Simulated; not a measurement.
# Na2Tl2, PBE: a self-consistent calculation at fixed positions

Program: an electronic-structure code (development build), plane waves with its own PAW datasets. The cell is strained, with displaced atoms. It was generated, and needn't be a real material.

## Input

Lengths are in Å, energies in eV and positions fractional. Keys for the starting density, mixing and convergence are left out.

```yaml
crystal:
  lattice:
    - [-0.130125, 3.771376, 3.76914]
    - [3.74994, 0.003205, 3.63581]
    - [3.798472, 3.686577, -0.045326]
  atoms:
    - { symbol: Na, position: [0.148573, 0.13604, 0.085122] }
    - { symbol: Na, position: [0.837264, 0.891562, 0.905175] }
    - { symbol: Tl, position: [0.343323, 0.349013, 0.40829] }
    - { symbol: Tl, position: [0.641468, 0.665762, 0.605692] }
kpoints:
  mp_grid: { grid: [4, 4, 4], shift: [0.5, 0.0, 0.0] }
magnetization:
  spin_polarized: false
scf:
  occupations: { method: fermi_dirac, width: 0.0171 }
  lower_state_search: "off"
hamiltonian:
  pseudopotentials: { kind: paw }
  xc: pbe
basis:
  ecutwfc: 420
```

## Result

- Free energy: -25861.2361 eV per cell, -6465.3090 eV per atom (its zero depends on the PAW datasets)
- Energy extrapolated to zero smearing: -25861.2352 eV per cell
- Valence electrons: 44
- k-points at the start of the run: 32
- Spin: not polarised

Electrons near each atom are the smooth valence density's integral over a sphere (radii in Å: Na 1.40, Tl 1.40). The spheres may overlap, only waves up to 11 Å⁻¹ are summed, and the values aren't ionic charges.

| Atom | Electrons |
|---|---|
| Na 1 | 8.29 |
| Na 2 | 8.29 |
| Tl 3 | 11.31 |
| Tl 4 | 11.31 |

Long-wave Fourier components of the smooth valence density, as its integral over the cell times exp(-iG·r), in electrons:

| h k l | d, Å | Re | Im |
|---|---|---|---|
| 1 0 0 | 4.478 | -2.92 | -0.17 |
| 0 0 1 | 4.345 | -2.64 | 1.06 |
| 1 1 1 | 4.280 | 5.40 | -0.54 |
| 0 1 0 | 4.272 | 0.56 | -0.46 |
| 0 1 1 | 3.835 | 2.64 | -0.12 |
| 1 0 1 | 3.726 | 0.63 | 0.03 |
| 1 1 0 | 3.721 | -8.45 | 0.10 |
| 1 0 -1 | 2.736 | 23.4 | 1.24 |
| 1 -1 0 | 2.701 | 24.3 | 2.76 |
| 2 1 1 | 2.664 | -23.7 | -0.47 |
| 1 1 2 | 2.645 | -23.8 | 0.80 |
| 1 2 1 | 2.610 | -23.0 | 2.17 |
| 0 1 -1 | 2.603 | 22.8 | -1.45 |
| 1 -1 -1 | 2.350 | 3.37 | 0.05 |

This state isn't known to be the ground state.
